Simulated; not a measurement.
# La3GdAs4Te4, a composed functional: a self-consistent calculation at fixed positions

Program: an electronic-structure code (development build), plane waves with its own PAW datasets. The cell is a crystal's, with a point defect. It was generated, and needn't be a real material.

## Input

Lengths are in Å, energies in eV and positions fractional. Keys for the starting density, mixing and convergence are left out.

```yaml
crystal:
  lattice:
    - [7.579668, 0.039212, 0.075837]
    - [0.020879, 4.140753, -0.017199]
    - [0.099677, -0.042455, 10.070909]
  atoms:
    - { symbol: La, position: [0.244999, 0.230918, 0.357328] }
    - { symbol: La, position: [0.273861, 0.812748, 0.833776] }
    - { symbol: La, position: [0.726963, 0.256561, 0.140581] }
    - { symbol: Gd, position: [0.767125, 0.755594, 0.647426] }
    - { symbol: As, position: [0.094946, 0.225457, 0.03626] }
    - { symbol: As, position: [0.437434, 0.782417, 0.522248] }
    - { symbol: As, position: [0.567213, 0.212434, 0.467607] }
    - { symbol: As, position: [0.908775, 0.757545, 0.974751] }
    - { symbol: Te, position: [0.078941, 0.263854, 0.667702] }
    - { symbol: Te, position: [0.395156, 0.767051, 0.155808] }
    - { symbol: Te, position: [0.615092, 0.316534, 0.837398] }
    - { symbol: Te, position: [0.907552, 0.78511, 0.355825] }
kpoints:
  mp_grid: { grid: [3, 4, 2], shift: [0.0, 0.5, 0.5] }
magnetization:
  spin_polarized: false
scf:
  occupations: { method: fermi_dirac }
  lower_state_search: "off"
hamiltonian:
  pseudopotentials: { kind: paw }
  xc:
    exchange: { pbe: { weight: 1.0, kappa: 1.084, mu: 0.1958 } }
    correlation: pbe
basis:
  ecutwfc: 420
```

## Result

- Free energy: -75241.1320 eV per cell, -6270.0943 eV per atom (its zero depends on the PAW datasets)
- Energy extrapolated to zero smearing: -75240.6683 eV per cell
- Valence electrons: 175
- k-points at the start of the run: 12
- Spin: not polarised

Electrons near each atom are the smooth valence density's integral over a sphere (radii in Å: La 1.40, Gd 1.40, As 1.40, Te 1.40). The spheres may overlap, only waves up to 11 Å⁻¹ are summed, and the values aren't ionic charges.

| Atom | Electrons |
|---|---|
| La 1 | 8.35 |
| La 2 | 8.26 |
| La 3 | 8.26 |
| Gd 4 | 15.90 |
| As 5 | 14.06 |
| As 6 | 14.48 |
| As 7 | 14.45 |
| As 8 | 14.09 |
| Te 9 | 14.26 |
| Te 10 | 14.24 |
| Te 11 | 14.24 |
| Te 12 | 14.19 |

Long-wave Fourier components of the smooth valence density, as its integral over the cell times exp(-iG·r), in electrons:

| h k l | d, Å | Re | Im |
|---|---|---|---|
| 0 0 1 | 10.069 | -5.74 | 6.43 |
| 1 0 0 | 7.578 | -0.43 | 8.88 |
| 1 0 1 | 6.114 | 9.59 | -2.03 |
| 1 0 -1 | 5.998 | 28.4 | -7.41 |
| 0 0 2 | 5.035 | 16.4 | -6.57 |
| 1 0 2 | 4.233 | -5.14 | -1.81 |
| 1 0 -2 | 4.155 | 0.90 | 2.45 |
| 0 1 0 | 4.141 | 9.00 | 7.43 |
| 0 1 -1 | 3.841 | -10.3 | 1.12 |
| 0 1 1 | 3.818 | -0.12 | -11.7 |
| 2 0 0 | 3.789 | 11.1 | 2.35 |
| 1 1 0 | 3.649 | -7.95 | -5.43 |
| 1 -1 0 | 3.618 | 9.41 | -4.27 |
| 2 0 1 | 3.570 | 16.9 | -8.37 |

This state isn't known to be the ground state.
